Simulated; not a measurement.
# Si2DyRh3, PBE: a self-consistent calculation at fixed positions

Program: an electronic-structure code (development build), plane waves with its own PAW datasets. The cell is disordered. It was generated, and needn't be a real material.

## Input

Lengths are in Å, energies in eV and positions fractional. Keys for the starting density, mixing and convergence are left out.

```yaml
crystal:
  lattice:
    - [5.038801, 0.107, 0.526192]
    - [-0.32444, 4.916519, -0.311234]
    - [1.067593, -0.262793, 4.282653]
  atoms:
    - { symbol: Si, position: [0.920561, 0.398484, 0.78629] }
    - { symbol: Si, position: [0.238284, 0.781329, 0.824195] }
    - { symbol: Dy, position: [0.356725, 0.309446, 0.988944] }
    - { symbol: Rh, position: [0.821296, 0.913244, 0.741815] }
    - { symbol: Rh, position: [0.72238, 0.491346, 0.370578] }
    - { symbol: Rh, position: [0.546579, 0.975153, 0.359545] }
kpoints:
  mp_grid: { grid: [4, 4, 4], shift: [0.0, 0.0, 0.5] }
magnetization:
  spin_polarized: false
scf:
  occupations: { method: fermi_dirac }
  lower_state_search: "off"
hamiltonian:
  pseudopotentials: { kind: paw }
  xc: pbe
basis:
  ecutwfc: 420
```

## Result

- Free energy: -31083.2660 eV per cell, -5180.5443 eV per atom (its zero depends on the PAW datasets)
- Energy extrapolated to zero smearing: -31082.8707 eV per cell
- Valence electrons: 79
- k-points at the start of the run: 32
- Spin: not polarised

Electrons near each atom are the smooth valence density's integral over a sphere (radii in Å: Si 1.40, Dy 1.40, Rh 1.40). The spheres may overlap, only waves up to 11 Å⁻¹ are summed, and the values aren't ionic charges.

| Atom | Electrons |
|---|---|
| Si 1 | 3.69 |
| Si 2 | 3.56 |
| Dy 3 | 18.17 |
| Rh 4 | 16.41 |
| Rh 5 | 16.40 |
| Rh 6 | 16.34 |

Long-wave Fourier components of the smooth valence density, as its integral over the cell times exp(-iG·r), in electrons:

| h k l | d, Å | Re | Im |
|---|---|---|---|
| 0 1 0 | 4.891 | 4.46 | -5.56 |
| 1 0 0 | 4.766 | -17.5 | 16.5 |
| 0 0 1 | 4.126 | -1.47 | -1.66 |
| 1 0 1 | 3.818 | 2.37 | -6.12 |
| 1 -1 0 | 3.422 | 10.9 | -4.44 |
| 1 1 0 | 3.405 | -16.2 | 12.3 |
| 0 1 -1 | 3.371 | -0.40 | -21.6 |
| 1 -1 1 | 3.204 | 6.74 | 15.3 |
| 0 1 1 | 2.974 | -8.66 | -4.59 |
| 1 1 1 | 2.847 | -17.1 | 20.9 |
| 1 0 -1 | 2.702 | -1.56 | -30.9 |
| 2 0 1 | 2.451 | -15.1 | 9.73 |
| 1 1 -1 | 2.450 | 13.1 | 9.58 |
| 0 2 0 | 2.446 | 13.0 | 19.3 |

This state isn't known to be the ground state.
